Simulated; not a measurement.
# Si4Yb2, a composed functional: a self-consistent calculation at fixed positions

Program: an electronic-structure code (development build), plane waves with its own PAW datasets. The cell is a known structure type with other elements put in, at an estimated volume. It was generated, and needn't be a real material.

## Input

Lengths are in Å, energies in eV and positions fractional. Keys for the starting density, mixing and convergence are left out.

```yaml
crystal:
  lattice:
    - [0.0, 3.964971, 0.0]
    - [3.964971, 0.0, 0.0]
    - [1.982485, 1.982485, -6.533408]
  atoms:
    - { symbol: Si, position: [0.4167, 0.4167, 0.1666] }
    - { symbol: Si, position: [0.1667, 0.6667, 0.6666] }
    - { symbol: Si, position: [0.3333, 0.8333, 0.3334] }
    - { symbol: Si, position: [0.5833, 0.5833, 0.8334] }
    - { symbol: Yb, position: [0.0, 0.0, 0.0] }
    - { symbol: Yb, position: [0.75, 0.25, 0.5] }
kpoints:
  mp_grid: { grid: [5, 5, 3], shift: [0.0, 0.0, 0.5] }
magnetization:
  spin_polarized: false
scf:
  occupations: { method: fermi_dirac }
  lower_state_search: "off"
hamiltonian:
  pseudopotentials: { kind: paw }
  xc: { exchange: b88, correlation: vwn5 }
basis:
  ecutwfc: 420
```

## Result

- Free energy: -30435.9135 eV per cell, -5072.6523 eV per atom (its zero depends on the PAW datasets)
- Energy extrapolated to zero smearing: -30435.8671 eV per cell
- Valence electrons: 64
- k-points at the start of the run: 24
- Spin: not polarised

Electrons near each atom are the smooth valence density's integral over a sphere (radii in Å: Si 1.40, Yb 1.40). The spheres may overlap, only waves up to 11 Å⁻¹ are summed, and the values aren't ionic charges.

| Atom | Electrons |
|---|---|
| Si 1 | 3.96 |
| Si 2 | 3.96 |
| Si 3 | 3.96 |
| Si 4 | 3.96 |
| Yb 5 | 22.25 |
| Yb 6 | 22.25 |

Long-wave Fourier components of the smooth valence density, as its integral over the cell times exp(-iG·r), in electrons:

| h k l | d, Å | Re | Im |
|---|---|---|---|
| 0 1 0 | 3.794 | 15.4 | -15.4 |
| 0 1 1 | 3.794 | 15.4 | 15.4 |
| 1 0 0 | 3.794 | 15.4 | 15.4 |
| 1 0 1 | 3.794 | 15.4 | -15.4 |
| 0 0 2 | 3.267 | 31.7 | 0.00 |
| 0 1 2 | 2.932 | 16.2 | -16.2 |
| 0 1 -1 | 2.932 | 16.2 | 16.2 |
| 1 0 2 | 2.932 | 16.2 | 16.2 |
| 1 0 -1 | 2.932 | 16.2 | -16.2 |
| 1 1 0 | 2.576 | 31.2 | 0.00 |
| 1 1 2 | 2.576 | 31.2 | 0.00 |
| 1 -1 1 | 2.576 | 31.2 | 0.00 |
| 1 -1 -1 | 2.576 | 31.2 | 0.00 |
| 0 1 3 | 2.182 | 13.4 | 13.4 |

This state isn't known to be the ground state.
